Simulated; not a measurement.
# Cl2B2N2H10, PBE: a self-consistent calculation at fixed positions

Program: an electronic-structure code (development build), plane waves with its own PAW datasets. The cell comes from a database entry, at a slightly scaled volume.

## Input

Lengths are in Å, energies in eV and positions fractional. Keys for the starting density, mixing and convergence are left out.

```yaml
crystal:
  lattice:
    - [3.348394, 2.958829, 0.0]
    - [3.348394, -2.958829, 0.0]
    - [0.0, 0.0, -8.283821]
  atoms:
    - { symbol: Cl, position: [0.65433, 0.34567, 0.15496] }
    - { symbol: Cl, position: [0.34567, 0.65433, 0.65496] }
    - { symbol: B, position: [0.8555, 0.1445, 0.9748] }
    - { symbol: B, position: [0.1445, 0.8555, 0.4748] }
    - { symbol: "N", position: [0.1028, 0.8972, 0.0465] }
    - { symbol: "N", position: [0.8972, 0.1028, 0.5465] }
    - { symbol: H, position: [0.97, 0.316, 0.908] }
    - { symbol: H, position: [0.03, 0.684, 0.408] }
    - { symbol: H, position: [0.684, 0.03, 0.908] }
    - { symbol: H, position: [0.316, 0.97, 0.408] }
    - { symbol: H, position: [0.212899, 0.787101, 0.951919] }
    - { symbol: H, position: [0.787101, 0.212899, 0.451919] }
    - { symbol: H, position: [0.011496, 0.7436, 0.116048] }
    - { symbol: H, position: [0.988504, 0.2564, 0.616048] }
    - { symbol: H, position: [0.2564, 0.988504, 0.116048] }
    - { symbol: H, position: [0.7436, 0.011496, 0.616048] }
kpoints:
  mp_grid: { grid: [4, 4, 2], shift: [0.5, 0.5, 0.5] }
magnetization:
  spin_polarized: false
scf:
  occupations: { method: fermi_dirac }
  lower_state_search: "off"
hamiltonian:
  pseudopotentials: { kind: paw }
  xc: pbe
basis:
  ecutwfc: 420
```

## Result

- Free energy: -3404.6419 eV per cell, -212.7901 eV per atom (its zero depends on the PAW datasets)
- Energy extrapolated to zero smearing: -3404.6419 eV per cell
- Valence electrons: 40
- k-points at the start of the run: 6
- Spin: not polarised

Electrons near each atom are the smooth valence density's integral over a sphere (radii in Å: Cl 1.28, B 1.15, N 1.02, H 0.66). The spheres may overlap, only waves up to 11 Å⁻¹ are summed, and the values aren't ionic charges.

| Atom | Electrons |
|---|---|
| Cl 1 | 6.31 |
| Cl 2 | 6.31 |
| B 3 | 3.82 |
| B 4 | 3.82 |
| N 5 | 5.61 |
| N 6 | 5.61 |
| H 7 | 0.87 |
| H 8 | 0.87 |
| H 9 | 0.87 |
| H 10 | 0.87 |
| H 11 | 0.94 |
| H 12 | 0.94 |
| H 13 | 0.95 |
| H 14 | 0.95 |
| H 15 | 0.95 |
| H 16 | 0.95 |

Long-wave Fourier components of the smooth valence density, as its integral over the cell times exp(-iG·r), in electrons:

| h k l | d, Å | Re | Im |
|---|---|---|---|
| 0 1 0 | 4.434 | 6.12 | 0.00 |
| 1 0 0 | 4.434 | 6.12 | 0.00 |
| 0 0 2 | 4.142 | 9.75 | -11.2 |
| 0 1 1 | 3.909 | -2.90 | -1.93 |
| 0 1 -1 | 3.909 | 2.90 | -1.93 |
| 1 0 1 | 3.909 | 2.90 | 1.93 |
| 1 0 -1 | 3.909 | -2.90 | 1.93 |
| 1 1 0 | 3.348 | 19.2 | 0.00 |
| 0 1 2 | 3.027 | 8.34 | 1.23 |
| 0 1 -2 | 3.027 | 8.34 | -1.23 |
| 1 0 2 | 3.027 | 8.34 | 1.23 |
| 1 0 -2 | 3.027 | 8.34 | -1.23 |
| 1 -1 0 | 2.959 | -4.22 | 0.00 |
| 1 -1 1 | 2.786 | -9.54 | -6.93 |

This state isn't known to be the ground state.
